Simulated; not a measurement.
# Hg3Ge2S8K2, a composed functional: a self-consistent calculation at fixed positions

Program: an electronic-structure code (development build), plane waves with its own PAW datasets. The cell is disordered. It was generated, and needn't be a real material.

## Input

Lengths are in Å, energies in eV and positions fractional. Keys for the starting density, mixing and convergence are left out.

```yaml
crystal:
  lattice:
    - [7.157548, -1.179959, -1.294936]
    - [0.042752, 7.286937, 0.740765]
    - [0.978225, -0.924718, 7.293494]
  atoms:
    - { symbol: Hg, position: [0.989931, 0.940346, 0.414375] }
    - { symbol: Hg, position: [0.194998, 0.790636, 0.722076] }
    - { symbol: Hg, position: [0.855651, 0.678804, 0.942425] }
    - { symbol: Ge, position: [0.012882, 0.071625, 0.005137] }
    - { symbol: Ge, position: [0.201758, 0.392492, 0.770442] }
    - { symbol: S, position: [0.044283, 0.334849, 0.430463] }
    - { symbol: S, position: [0.468031, 0.631263, 0.96733] }
    - { symbol: S, position: [0.332078, 0.611408, 0.423136] }
    - { symbol: S, position: [0.63146, 0.793629, 0.274413] }
    - { symbol: S, position: [0.197633, 0.800112, 0.132659] }
    - { symbol: S, position: [0.823666, 0.371279, 0.697992] }
    - { symbol: S, position: [0.777938, 0.428498, 0.22708] }
    - { symbol: S, position: [0.238633, 0.385207, 0.137908] }
    - { symbol: K, position: [0.443747, 0.18491, 0.460676] }
    - { symbol: K, position: [0.553039, 0.087829, 0.959807] }
kpoints:
  mp_grid: { grid: [3, 3, 3], shift: [0.0, 0.5, 0.5] }
magnetization:
  spin_polarized: false
scf:
  occupations: { method: fermi_dirac }
  lower_state_search: "off"
hamiltonian:
  pseudopotentials: { kind: paw }
  xc: { exchange: { slater: 0.52, pbe: 0.48 }, correlation: lyp }
basis:
  ecutwfc: 420
```

## Result

- Free energy: -59296.2098 eV per cell, -3953.0807 eV per atom (its zero depends on the PAW datasets)
- Energy extrapolated to zero smearing: -59296.0688 eV per cell
- Valence electrons: 154
- k-points at the start of the run: 14
- Spin: not polarised

Electrons near each atom are the smooth valence density's integral over a sphere (radii in Å: Hg 1.40, Ge 1.40, S 1.32, K 1.40). The spheres may overlap, only waves up to 11 Å⁻¹ are summed, and the values aren't ionic charges.

| Atom | Electrons |
|---|---|
| Hg 1 | 18.47 |
| Hg 2 | 18.49 |
| Hg 3 | 18.46 |
| Ge 4 | 12.45 |
| Ge 5 | 12.52 |
| S 6 | 4.99 |
| S 7 | 5.01 |
| S 8 | 4.97 |
| S 9 | 4.96 |
| S 10 | 5.02 |
| S 11 | 5.02 |
| S 12 | 4.95 |
| S 13 | 5.07 |
| K 14 | 7.81 |
| K 15 | 7.81 |

Long-wave Fourier components of the smooth valence density, as its integral over the cell times exp(-iG·r), in electrons:

| h k l | d, Å | Re | Im |
|---|---|---|---|
| 0 0 1 | 7.411 | 13.7 | 10.6 |
| 1 0 0 | 7.257 | 36.6 | -18.4 |
| 0 1 0 | 7.213 | 5.64 | 19.0 |
| 1 -1 0 | 5.622 | 12.8 | -10.7 |
| 1 0 -1 | 5.263 | -15.2 | 8.07 |
| 0 1 -1 | 5.244 | -0.90 | 19.7 |
| 1 0 1 | 5.111 | 18.1 | 18.0 |
| 0 1 1 | 5.097 | -13.3 | -4.19 |
| 1 1 0 | 4.725 | 11.0 | 11.4 |
| 1 -1 -1 | 4.480 | 0.38 | 16.6 |
| 1 -1 1 | 4.478 | 9.03 | -18.4 |
| 1 1 -1 | 4.054 | -11.0 | -1.90 |
| 1 1 1 | 3.918 | -21.3 | -9.16 |
| 0 0 2 | 3.706 | 11.9 | 22.8 |

This state isn't known to be the ground state.
